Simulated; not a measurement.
# Cu6P2, r2SCAN: a self-consistent calculation at fixed positions

Program: an electronic-structure code (development build), plane waves with its own PAW datasets. The cell matches entry 1528021 of the Crystallography Open Database, at 0.966 times its volume per atom.

## Input

Lengths are in Å, energies in eV and positions fractional. Keys for the starting density, mixing and convergence are left out.

```yaml
crystal:
  lattice:
    - [4.04560334, 0.0, 0.0]
    - [-2.02280167, 3.50359926, 0.0]
    - [0.0, 0.0, 7.10452238]
  atoms:
    - { symbol: Cu, position: [0.0, 0.0, 0.2] }
    - { symbol: Cu, position: [0.0, 0.0, 0.8] }
    - { symbol: P, position: [0.3333, 0.6667, 0.29] }
    - { symbol: P, position: [0.6667, 0.3333, 0.71] }
    - { symbol: Cu, position: [0.3333, 0.6667, 0.58] }
    - { symbol: Cu, position: [0.6667, 0.3333, 0.42] }
    - { symbol: Cu, position: [0.3333, 0.6667, 0.96] }
    - { symbol: Cu, position: [0.6667, 0.3333, 0.04] }
kpoints:
  mp_grid: { grid: [5, 5, 3], shift: [0.0, 0.0, 0.5] }
magnetization:
  spin_polarized: false
scf:
  occupations: { method: fermi_dirac }
  lower_state_search: "off"
hamiltonian:
  pseudopotentials: { kind: paw }
  xc: r2scan
basis:
  ecutwfc: 500
```

## Result

- Free energy: -41305.2170 eV per cell, -5163.1521 eV per atom (its zero depends on the PAW datasets)
- Energy extrapolated to zero smearing: -41305.1811 eV per cell
- Valence electrons: 124
- k-points at the start of the run: 24
- Spin: not polarised

Electrons near each atom are the smooth valence density's integral over a sphere (radii in Å: Cu 1.40, P 1.39). The spheres may overlap, only waves up to 11 Å⁻¹ are summed, and the values aren't ionic charges.

| Atom | Electrons |
|---|---|
| Cu 1 | 18.72 |
| Cu 2 | 18.72 |
| P 3 | 5.06 |
| P 4 | 5.06 |
| Cu 5 | 19.01 |
| Cu 6 | 19.01 |
| Cu 7 | 18.79 |
| Cu 8 | 18.79 |

Long-wave Fourier components of the smooth valence density, as the integral over the cell of the density times exp(-iG·r), in electrons:

| h k l | d, Å | Re | Im |
|---|---|---|---|
| 0 0 1 | 7.104 | 12.4 | 0.00 |
| 0 0 2 | 3.552 | 14.7 | 0.00 |
| 0 1 0 | 3.504 | -2.32 | 0.00 |
| 1 0 0 | 3.504 | -2.32 | 0.00 |
| 1 -1 0 | 3.504 | -2.35 | 0.00 |
| 0 1 1 | 3.142 | -7.17 | 0.00 |
| 0 1 -1 | 3.142 | 23.8 | 0.00 |
| 1 0 1 | 3.142 | 23.8 | 0.00 |
| 1 0 -1 | 3.142 | -7.17 | 0.00 |
| 1 -1 1 | 3.142 | -7.17 | 0.00 |
| 1 -1 -1 | 3.142 | 23.8 | 0.00 |
| 0 1 2 | 2.494 | -31.8 | 0.00 |
| 0 1 -2 | 2.494 | -46.7 | 0.00 |
| 1 0 2 | 2.494 | -46.7 | 0.00 |

This state isn't known to be the ground state.
